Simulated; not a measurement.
# InNd3CoC2Be2, a composed functional: a self-consistent calculation at fixed positions

Program: an electronic-structure code (development build), plane waves with its own PAW datasets. The cell is a stack of two films. It was generated, and needn't be a real material.

## Input

Lengths are in Å, energies in eV and positions fractional. Keys for the starting density, mixing and convergence are left out.

```yaml
crystal:
  lattice:
    - [4.962453, -0.003661, -0.002648]
    - [-0.003672, 5.005421, -0.005092]
    - [-0.003718, -0.00713, 6.944724]
  atoms:
    - { symbol: In, position: [0.828566, 0.529571, 0.550647] }
    - { symbol: Nd, position: [0.355817, 0.567842, 0.182346] }
    - { symbol: Nd, position: [0.356975, 0.081857, 0.56046] }
    - { symbol: Nd, position: [0.820461, 0.057813, 0.175086] }
    - { symbol: Co, position: [0.76626, 0.444019, 0.874928] }
    - { symbol: C, position: [0.045363, 0.755861, 0.871316] }
    - { symbol: C, position: [0.498263, 0.122734, 0.866079] }
    - { symbol: Be, position: [0.373624, 0.781375, 0.859115] }
    - { symbol: Be, position: [0.132868, 0.109643, 0.863093] }
kpoints:
  mp_grid: { grid: [4, 4, 3], shift: [0.5, 0.5, 0.5] }
magnetization:
  spin_polarized: false
scf:
  occupations: { method: fermi_dirac }
  lower_state_search: standard
hamiltonian:
  pseudopotentials: { kind: paw }
  xc: { exchange: r2scan, correlation: pbe }
basis:
  ecutwfc: 500
```

## Result

- Free energy: -33452.8049 eV per cell, -3716.9783 eV per atom (its zero depends on the PAW datasets)
- Energy extrapolated to zero smearing: -33452.3177 eV per cell
- Valence electrons: 84
- k-points at the start of the run: 24
- Spin: not polarised

Electrons near each atom are the smooth valence density's integral over a sphere (radii in Å: In 1.40, Nd 1.40, Co 1.39, C 1.06, Be 1.31). The spheres may overlap, only waves up to 11 Å⁻¹ are summed, and the values aren't ionic charges.

| Atom | Electrons |
|---|---|
| In 1 | 11.54 |
| Nd 2 | 11.58 |
| Nd 3 | 11.74 |
| Nd 4 | 11.57 |
| Co 5 | 16.88 |
| C 6 | 3.73 |
| C 7 | 3.78 |
| Be 8 | 2.89 |
| Be 9 | 2.61 |

Long-wave Fourier components of the smooth valence density, as its integral over the cell times exp(-iG·r), in electrons:

| h k l | d, Å | Re | Im |
|---|---|---|---|
| 0 0 1 | 6.945 | 6.70 | 5.96 |
| 0 1 0 | 5.005 | -11.5 | -6.30 |
| 1 0 0 | 4.962 | -2.00 | 14.6 |
| 0 1 -1 | 4.065 | -9.38 | 6.95 |
| 0 1 1 | 4.057 | -0.98 | -7.05 |
| 1 0 -1 | 4.040 | 8.85 | 5.95 |
| 1 0 1 | 4.035 | -6.05 | 9.47 |
| 1 -1 0 | 3.527 | -9.94 | -17.2 |
| 1 1 0 | 3.522 | 2.58 | -10.7 |
| 0 0 2 | 3.472 | 2.11 | -1.54 |
| 1 -1 1 | 3.145 | 26.8 | -0.41 |
| 1 -1 -1 | 3.144 | -29.6 | 17.3 |
| 1 1 -1 | 3.144 | 0.64 | 17.0 |
| 1 1 1 | 3.138 | 34.0 | -7.18 |

This state isn't known to be the ground state.
